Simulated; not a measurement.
# Ba2ZrCu3O7, r2SCAN: a self-consistent calculation at fixed positions

Program: an electronic-structure code (development build), plane waves with its own PAW datasets. The cell is a known structure type with other elements put in, at an estimated volume. It was generated, and needn't be a real material.

## Input

Lengths are in Å, energies in eV and positions fractional. Keys for the starting density, mixing and convergence are left out.

```yaml
crystal:
  lattice:
    - [3.77527336, 0.0, 0.0]
    - [0.0, 3.84290786, 0.0]
    - [0.0, 0.0, 11.51703929]
  atoms:
    - { symbol: Ba, position: [0.5, 0.5, 0.183] }
    - { symbol: Ba, position: [0.5, 0.5, 0.817] }
    - { symbol: Zr, position: [0.5, 0.5, 0.5] }
    - { symbol: Cu, position: [0.0, 0.0, 0.0] }
    - { symbol: Cu, position: [0.0, 0.0, 0.3543] }
    - { symbol: Cu, position: [0.0, 0.0, 0.6457] }
    - { symbol: O, position: [0.0, 0.0, 0.1592] }
    - { symbol: O, position: [0.0, 0.0, 0.8408] }
    - { symbol: O, position: [0.5, 0.0, 0.3764] }
    - { symbol: O, position: [0.5, 0.0, 0.6236] }
    - { symbol: O, position: [0.0, 0.5, 0.3773] }
    - { symbol: O, position: [0.0, 0.5, 0.6227] }
    - { symbol: O, position: [0.0, 0.5, 0.0] }
kpoints:
  mp_grid: { grid: [5, 5, 2], shift: [0.5, 0.5, 0.0] }
magnetization:
  spin_polarized: false
scf:
  occupations: { method: fermi_dirac }
  lower_state_search: "off"
hamiltonian:
  pseudopotentials: { kind: paw }
  xc: r2scan
basis:
  ecutwfc: 500
```

## Result

- Free energy: -40005.5560 eV per cell, -3077.3505 eV per atom (its zero depends on the PAW datasets)
- Energy extrapolated to zero smearing: -40005.5236 eV per cell
- Valence electrons: 131
- k-points at the start of the run: 18
- Spin: not polarised

Electrons near each atom are the smooth valence density's integral over a sphere (radii in Å: Ba 1.40, Zr 1.40, Cu 1.40, O 0.95). The spheres may overlap, only waves up to 11 Å⁻¹ are summed, and the values aren't ionic charges.

| Atom | Electrons |
|---|---|
| Ba 1 | 7.40 |
| Ba 2 | 7.40 |
| Zr 3 | 9.70 |
| Cu 4 | 19.52 |
| Cu 5 | 19.35 |
| Cu 6 | 19.35 |
| O 7 | 5.70 |
| O 8 | 5.70 |
| O 9 | 5.73 |
| O 10 | 5.73 |
| O 11 | 5.73 |
| O 12 | 5.73 |
| O 13 | 5.66 |

Long-wave Fourier components of the smooth valence density, as its integral over the cell times exp(-iG·r), in electrons:

| h k l | d, Å | Re | Im |
|---|---|---|---|
| 0 0 1 | 11.517 | -12.3 | 0.00 |
| 0 0 2 | 5.758 | 9.58 | 0.00 |
| 0 1 0 | 3.843 | 35.4 | 0.00 |
| 0 0 3 | 3.839 | 36.9 | 0.00 |
| 1 0 0 | 3.775 | 45.8 | 0.00 |
| 0 1 1 | 3.645 | 0.04 | 0.00 |
| 0 1 -1 | 3.645 | 0.04 | 0.00 |
| 1 0 1 | 3.587 | 10.1 | 0.00 |
| 1 0 -1 | 3.587 | 10.1 | 0.00 |
| 0 1 2 | 3.196 | -2.65 | 0.00 |
| 0 1 -2 | 3.196 | -2.65 | 0.00 |
| 1 0 2 | 3.157 | 6.97 | 0.00 |
| 1 0 -2 | 3.157 | 6.97 | 0.00 |
| 0 0 4 | 2.879 | -24.7 | 0.00 |

This state isn't known to be the ground state.
